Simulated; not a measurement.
# Cl4Te4Zn6, PBE: a self-consistent calculation at fixed positions

Program: an electronic-structure code (development build), plane waves with its own PAW datasets. The cell is a known structure type with other elements put in, at an estimated volume. It was generated, and needn't be a real material.

## Input

Lengths are in Å, energies in eV and positions fractional. Keys for the starting density, mixing and convergence are left out.

```yaml
crystal:
  lattice:
    - [-4.430222, 4.430222, 4.430222]
    - [4.430222, -4.430222, 4.430222]
    - [4.430222, 4.430222, -4.430222]
  atoms:
    - { symbol: Cl, position: [0.05, 0.05, 0.05] }
    - { symbol: Cl, position: [0.5, 0.0, 0.45] }
    - { symbol: Cl, position: [0.45, 0.5, 0.0] }
    - { symbol: Cl, position: [0.0, 0.45, 0.5] }
    - { symbol: Te, position: [0.56, 0.56, 0.56] }
    - { symbol: Te, position: [0.5, 0.0, 0.94] }
    - { symbol: Te, position: [0.94, 0.5, 0.0] }
    - { symbol: Te, position: [0.0, 0.94, 0.5] }
    - { symbol: Zn, position: [0.25, 0.562, 0.312] }
    - { symbol: Zn, position: [0.75, 0.938, 0.188] }
    - { symbol: Zn, position: [0.312, 0.25, 0.562] }
    - { symbol: Zn, position: [0.188, 0.75, 0.938] }
    - { symbol: Zn, position: [0.562, 0.312, 0.25] }
    - { symbol: Zn, position: [0.938, 0.188, 0.75] }
kpoints:
  mp_grid: { grid: [3, 3, 3], shift: [0.0, 0.0, 0.0] }
magnetization:
  spin_polarized: false
scf:
  occupations: { method: fermi_dirac }
  lower_state_search: "off"
hamiltonian:
  pseudopotentials: { kind: paw }
  xc: pbe
basis:
  ecutwfc: 420
```

## Result

- Free energy: -52159.8045 eV per cell, -3725.7003 eV per atom (its zero depends on the PAW datasets)
- Energy extrapolated to zero smearing: -52159.8045 eV per cell
- Valence electrons: 164
- k-points at the start of the run: 4
- Spin: not polarised

Electrons near each atom are the smooth valence density's integral over a sphere (radii in Å: Cl 1.28, Te 1.40, Zn 1.40). The spheres may overlap, only waves up to 11 Å⁻¹ are summed, and the values aren't ionic charges.

| Atom | Electrons |
|---|---|
| Cl 1 | 6.16 |
| Cl 2 | 6.16 |
| Cl 3 | 6.16 |
| Cl 4 | 6.16 |
| Te 5 | 14.26 |
| Te 6 | 14.26 |
| Te 7 | 14.26 |
| Te 8 | 14.26 |
| Zn 9 | 11.12 |
| Zn 10 | 11.12 |
| Zn 11 | 11.12 |
| Zn 12 | 11.12 |
| Zn 13 | 11.12 |
| Zn 14 | 11.12 |

Long-wave Fourier components of the smooth valence density, as its integral over the cell times exp(-iG·r), in electrons:

| h k l | d, Å | Re | Im |
|---|---|---|---|
| 0 0 1 | 6.265 | 0.00 | -5.33 |
| 0 1 0 | 6.265 | 0.00 | -5.33 |
| 0 1 -1 | 6.265 | 0.00 | 5.33 |
| 1 0 0 | 6.265 | 0.00 | -5.33 |
| 1 0 -1 | 6.265 | 0.00 | -5.33 |
| 1 -1 0 | 6.265 | 0.00 | 5.33 |
| 1 1 -1 | 4.430 | -39.9 | 0.00 |
| 1 -1 1 | 4.430 | -39.9 | 0.00 |
| 1 -1 -1 | 4.430 | -39.9 | 0.00 |
| 0 1 1 | 3.617 | 9.07 | 13.9 |
| 0 1 -2 | 3.617 | 9.07 | 13.9 |
| 1 0 1 | 3.617 | 9.07 | 13.9 |
| 1 0 -2 | 3.617 | -9.07 | -13.9 |
| 1 -2 0 | 3.617 | 9.07 | 13.9 |

This state isn't known to be the ground state.
